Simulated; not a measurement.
# Ge4La4In2, a composed functional: a self-consistent calculation at fixed positions

Program: an electronic-structure code (development build), plane waves with its own PAW datasets. The cell is a known structure type with other elements put in, then strained and with its atoms displaced. It was generated, and needn't be a real material.

## Input

Lengths are in Å, energies in eV and positions fractional. Keys for the starting density, mixing and convergence are left out.

```yaml
crystal:
  lattice:
    - [7.586191, 0.019726, -0.002306]
    - [0.019726, 7.581247, -0.011641]
    - [-0.001331, -0.006716, 4.374062]
  atoms:
    - { symbol: Ge, position: [0.360562, 0.884324, 0.9888] }
    - { symbol: Ge, position: [0.117077, 0.366938, 0.993858] }
    - { symbol: Ge, position: [0.571745, 0.173328, 0.04306] }
    - { symbol: Ge, position: [0.88714, 0.623068, 0.911595] }
    - { symbol: La, position: [0.172769, 0.66518, 0.550649] }
    - { symbol: La, position: [0.311614, 0.219647, 0.480139] }
    - { symbol: La, position: [0.809728, 0.329474, 0.467915] }
    - { symbol: La, position: [0.628856, 0.848015, 0.522044] }
    - { symbol: In, position: [0.998129, 0.984896, 0.035732] }
    - { symbol: In, position: [0.481185, 0.505254, 0.079556] }
kpoints:
  mp_grid: { grid: [3, 3, 4], shift: [0.0, 0.5, 0.0] }
magnetization:
  spin_polarized: false
scf:
  occupations: { method: fermi_dirac }
  lower_state_search: "off"
hamiltonian:
  pseudopotentials: { kind: paw }
  xc: { exchange: r2scan, correlation: pbe }
basis:
  ecutwfc: 500
```

## Result

- Free energy: -53494.4315 eV per cell, -5349.4431 eV per atom (its zero depends on the PAW datasets)
- Energy extrapolated to zero smearing: -53494.3476 eV per cell
- Valence electrons: 126
- k-points at the start of the run: 19
- Spin: not polarised

Electrons near each atom are the smooth valence density's integral over a sphere (radii in Å: Ge 1.40, La 1.40, In 1.40). The spheres may overlap, only waves up to 11 Å⁻¹ are summed, and the values aren't ionic charges.

| Atom | Electrons |
|---|---|
| Ge 1 | 13.12 |
| Ge 2 | 13.21 |
| Ge 3 | 13.22 |
| Ge 4 | 13.13 |
| La 5 | 8.33 |
| La 6 | 8.36 |
| La 7 | 8.23 |
| La 8 | 8.21 |
| In 9 | 11.39 |
| In 10 | 11.56 |

Long-wave Fourier components of the smooth valence density, as its integral over the cell times exp(-iG·r), in electrons:

| h k l | d, Å | Re | Im |
|---|---|---|---|
| 1 0 0 | 7.586 | -2.59 | -7.34 |
| 0 1 0 | 7.581 | -4.37 | -3.68 |
| 1 1 0 | 5.376 | -9.37 | 2.69 |
| 1 -1 0 | 5.348 | -9.25 | -5.67 |
| 0 0 1 | 4.374 | 36.7 | -1.80 |
| 0 1 -1 | 3.794 | 11.4 | 1.49 |
| 2 0 0 | 3.793 | 14.0 | 2.02 |
| 0 2 0 | 3.791 | -0.72 | 5.89 |
| 1 0 -1 | 3.790 | 1.70 | -14.4 |
| 1 0 1 | 3.788 | 0.34 | 4.20 |
| 0 1 1 | 3.784 | -9.38 | -4.40 |
| 2 1 0 | 3.399 | -13.3 | -1.51 |
| 1 2 0 | 3.398 | 17.8 | -0.78 |
| 1 1 -1 | 3.397 | -1.68 | 11.7 |

This state isn't known to be the ground state.
